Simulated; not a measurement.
# As8Si6, r2SCAN: a self-consistent calculation at fixed positions

Program: an electronic-structure code (development build), plane waves with its own PAW datasets. The cell is a known structure type with other elements put in, at an estimated volume. It was generated, and needn't be a real material.

## Input

Lengths are in Å, energies in eV and positions fractional. Keys for the starting density, mixing and convergence are left out.

```yaml
crystal:
  lattice:
    - [-3.816003, 3.816003, 3.816003]
    - [3.816003, -3.816003, 3.816003]
    - [3.816003, 3.816003, -3.816003]
  atoms:
    - { symbol: As, position: [0.5628, 0.5628, 0.5628] }
    - { symbol: As, position: [0.4372, 0.5, 0.0] }
    - { symbol: As, position: [0.5, 0.0, 0.9372] }
    - { symbol: As, position: [0.0, 0.4372, 0.5] }
    - { symbol: As, position: [0.9372, 0.5, 0.0] }
    - { symbol: As, position: [0.0628, 0.0628, 0.0628] }
    - { symbol: As, position: [0.0, 0.9372, 0.5] }
    - { symbol: As, position: [0.5, 0.0, 0.4372] }
    - { symbol: Si, position: [0.25, 0.125, 0.875] }
    - { symbol: Si, position: [0.875, 0.25, 0.125] }
    - { symbol: Si, position: [0.75, 0.375, 0.625] }
    - { symbol: Si, position: [0.625, 0.75, 0.375] }
    - { symbol: Si, position: [0.125, 0.875, 0.25] }
    - { symbol: Si, position: [0.375, 0.625, 0.75] }
kpoints:
  mp_grid: { grid: [4, 4, 4], shift: [0.0, 0.0, 0.0] }
magnetization:
  spin_polarized: false
scf:
  occupations: { method: fermi_dirac }
  lower_state_search: "off"
hamiltonian:
  pseudopotentials: { kind: paw }
  xc: r2scan
basis:
  ecutwfc: 500
```

## Result

- Free energy: -42733.7540 eV per cell, -3052.4110 eV per atom (its zero depends on the PAW datasets)
- Energy extrapolated to zero smearing: -42733.7268 eV per cell
- Valence electrons: 144
- k-points at the start of the run: 8
- Spin: not polarised

Electrons near each atom are the smooth valence density's integral over a sphere (radii in Å: As 1.40, Si 1.40). The spheres may overlap, only waves up to 11 Å⁻¹ are summed, and the values aren't ionic charges.

| Atom | Electrons |
|---|---|
| As 1 | 15.09 |
| As 2 | 15.09 |
| As 3 | 15.09 |
| As 4 | 15.09 |
| As 5 | 15.09 |
| As 6 | 15.09 |
| As 7 | 15.09 |
| As 8 | 15.09 |
| Si 9 | 4.89 |
| Si 10 | 4.89 |
| Si 11 | 4.89 |
| Si 12 | 4.89 |
| Si 13 | 4.89 |
| Si 14 | 4.89 |

Long-wave Fourier components of the smooth valence density, as its integral over the cell times exp(-iG·r), in electrons:

| h k l | d, Å | Re | Im |
|---|---|---|---|
| 0 1 1 | 3.116 | -3.97 | -18.2 |
| 0 1 -2 | 3.116 | -3.97 | -18.2 |
| 0 2 -1 | 3.116 | 3.97 | -18.2 |
| 1 0 1 | 3.116 | -3.97 | -18.2 |
| 1 0 -2 | 3.116 | 3.97 | 18.2 |
| 1 1 0 | 3.116 | -3.97 | -18.2 |
| 1 1 -2 | 3.116 | 3.97 | 18.2 |
| 1 -2 0 | 3.116 | -3.97 | -18.2 |
| 1 -2 1 | 3.116 | 3.97 | 18.2 |
| 2 0 -1 | 3.116 | -3.97 | 18.2 |
| 2 -1 0 | 3.116 | 3.97 | -18.2 |
| 2 -1 -1 | 3.116 | 3.97 | -18.2 |
| 0 0 2 | 2.698 | 62.8 | 0.00 |
| 0 2 0 | 2.698 | 62.8 | 0.00 |

This state isn't known to be the ground state.
